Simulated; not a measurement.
# MgGeCu, PBE: a self-consistent calculation at fixed positions

Program: an electronic-structure code (development build), plane waves with its own PAW datasets. The cell is a known structure type with other elements put in, then strained and with its atoms displaced. It was generated, and needn't be a real material.

## Input

Lengths are in Å, energies in eV and positions fractional. Keys for the starting density, mixing and convergence are left out.

```yaml
crystal:
  lattice:
    - [0.001431, 3.03031, 3.027714]
    - [3.030436, -0.002807, 3.031952]
    - [3.027759, 3.031872, -0.000131]
  atoms:
    - { symbol: Mg, position: [0.523971, 0.495232, 0.460389] }
    - { symbol: Ge, position: [0.213615, 0.269908, 0.312032] }
    - { symbol: Cu, position: [0.018329, 0.993563, 0.998716] }
kpoints:
  mp_grid: { grid: [5, 5, 5], shift: [0.0, 0.0, 0.0] }
magnetization:
  spin_polarized: false
scf:
  occupations: { method: gaussian, width: 0.0292 }
  lower_state_search: "off"
hamiltonian:
  pseudopotentials: { kind: paw }
  xc: pbe
basis:
  ecutwfc: 420
```

## Result

- Free energy: -12843.6620 eV per cell, -4281.2207 eV per atom (its zero depends on the PAW datasets)
- Energy extrapolated to zero smearing: -12843.6617 eV per cell
- Valence electrons: 43
- k-points at the start of the run: 63
- Spin: not polarised

Electrons near each atom are the smooth valence density's integral over a sphere (radii in Å: Mg 1.40, Ge 1.40, Cu 1.40). The spheres may overlap, only waves up to 11 Å⁻¹ are summed, and the values aren't ionic charges.

| Atom | Electrons |
|---|---|
| Mg 1 | 9.08 |
| Ge 2 | 13.10 |
| Cu 3 | 18.43 |

Long-wave Fourier components of the smooth valence density, as its integral over the cell times exp(-iG·r), in electrons:

| h k l | d, Å | Re | Im |
|---|---|---|---|
| 0 1 0 | 3.503 | 6.63 | -10.0 |
| 0 0 1 | 3.499 | 4.17 | -11.5 |
| 1 1 1 | 3.498 | 11.0 | 8.06 |
| 1 0 0 | 3.496 | 10.3 | -10.9 |
| 1 0 1 | 3.033 | 12.0 | 0.71 |
| 1 1 0 | 3.030 | 11.9 | -2.96 |
| 0 1 1 | 3.028 | 12.9 | 7.52 |
| 0 1 -1 | 2.145 | 25.2 | 1.08 |
| 1 2 1 | 2.143 | 24.9 | -2.43 |
| 1 -1 0 | 2.143 | 24.9 | -0.28 |
| 1 1 2 | 2.142 | 23.5 | -3.27 |
| 2 1 1 | 2.142 | 25.3 | -2.73 |
| 1 0 -1 | 2.140 | 23.6 | 0.62 |
| 1 -1 1 | 1.829 | 4.75 | -8.61 |

This state isn't known to be the ground state.
